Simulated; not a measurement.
# As4CaLiZn4, PBE: a self-consistent calculation at fixed positions

Program: an electronic-structure code (development build), plane waves with its own PAW datasets. The cell is a crystal's, with a point defect. It was generated, and needn't be a real material.

## Input

Lengths are in Å, energies in eV and positions fractional. Keys for the starting density, mixing and convergence are left out.

```yaml
crystal:
  lattice:
    - [6.185315, 3.609784, 0.160472]
    - [-2.062217, 3.610556, -0.083245]
    - [4.32901, -0.043787, 7.258068]
  atoms:
    - { symbol: As, position: [0.048009, 0.630688, 0.251133] }
    - { symbol: As, position: [0.545609, 0.108419, 0.249241] }
    - { symbol: As, position: [0.465402, 0.851107, 0.733825] }
    - { symbol: As, position: [0.94915, 0.375576, 0.755675] }
    - { symbol: Ca, position: [0.000528, 0.982991, 0.00123] }
    - { symbol: Li, position: [0.496076, 0.494141, 0.998208] }
    - { symbol: Zn, position: [0.358268, 0.318071, 0.638668] }
    - { symbol: Zn, position: [0.86084, 0.827171, 0.635646] }
    - { symbol: Zn, position: [0.167554, 0.182871, 0.358468] }
    - { symbol: Zn, position: [0.647131, 0.677162, 0.361749] }
kpoints:
  mp_grid: { grid: [3, 5, 3], shift: [0.5, 0.5, 0.0] }
magnetization:
  spin_polarized: false
scf:
  occupations: { method: gaussian, width: 0.0404 }
  lower_state_search: "off"
hamiltonian:
  pseudopotentials: { kind: paw }
  xc: pbe
basis:
  ecutwfc: 420
```

## Result

- Free energy: -34726.7286 eV per cell, -3472.6729 eV per atom (its zero depends on the PAW datasets)
- Energy extrapolated to zero smearing: -34726.7274 eV per cell
- Valence electrons: 121
- k-points at the start of the run: 23
- Spin: not polarised

Electrons near each atom are the smooth valence density's integral over a sphere (radii in Å: As 1.40, Ca 1.40, Li 1.40, Zn 1.40). The spheres may overlap, only waves up to 11 Å⁻¹ are summed, and the values aren't ionic charges.

| Atom | Electrons |
|---|---|
| As 1 | 14.14 |
| As 2 | 14.17 |
| As 3 | 14.16 |
| As 4 | 14.14 |
| Ca 5 | 8.45 |
| Li 6 | 2.40 |
| Zn 7 | 11.29 |
| Zn 8 | 11.26 |
| Zn 9 | 11.26 |
| Zn 10 | 11.28 |

Long-wave Fourier components of the smooth valence density, as its integral over the cell times exp(-iG·r), in electrons:

| h k l | d, Å | Re | Im |
|---|---|---|---|
| 0 0 1 | 7.127 | -18.2 | -0.37 |
| 1 0 1 | 6.513 | 6.18 | 1.20 |
| 1 0 0 | 6.284 | 4.41 | 0.18 |
| 1 0 2 | 4.042 | 4.98 | 1.69 |
| 0 1 -1 | 4.033 | 3.58 | 1.40 |
| 0 1 0 | 3.947 | 4.62 | 2.65 |
| 1 0 -1 | 3.879 | 8.42 | 0.16 |
| 1 1 0 | 3.610 | -29.7 | 0.98 |
| 2 0 1 | 3.578 | -35.9 | 2.07 |
| 1 -1 1 | 3.577 | -31.3 | 1.00 |
| 0 0 2 | 3.563 | -42.3 | -1.57 |
| 1 -1 2 | 3.272 | 33.0 | -1.71 |
| 2 0 2 | 3.256 | 7.22 | -3.27 |
| 1 1 -1 | 3.236 | 4.70 | -2.54 |

This state isn't known to be the ground state.
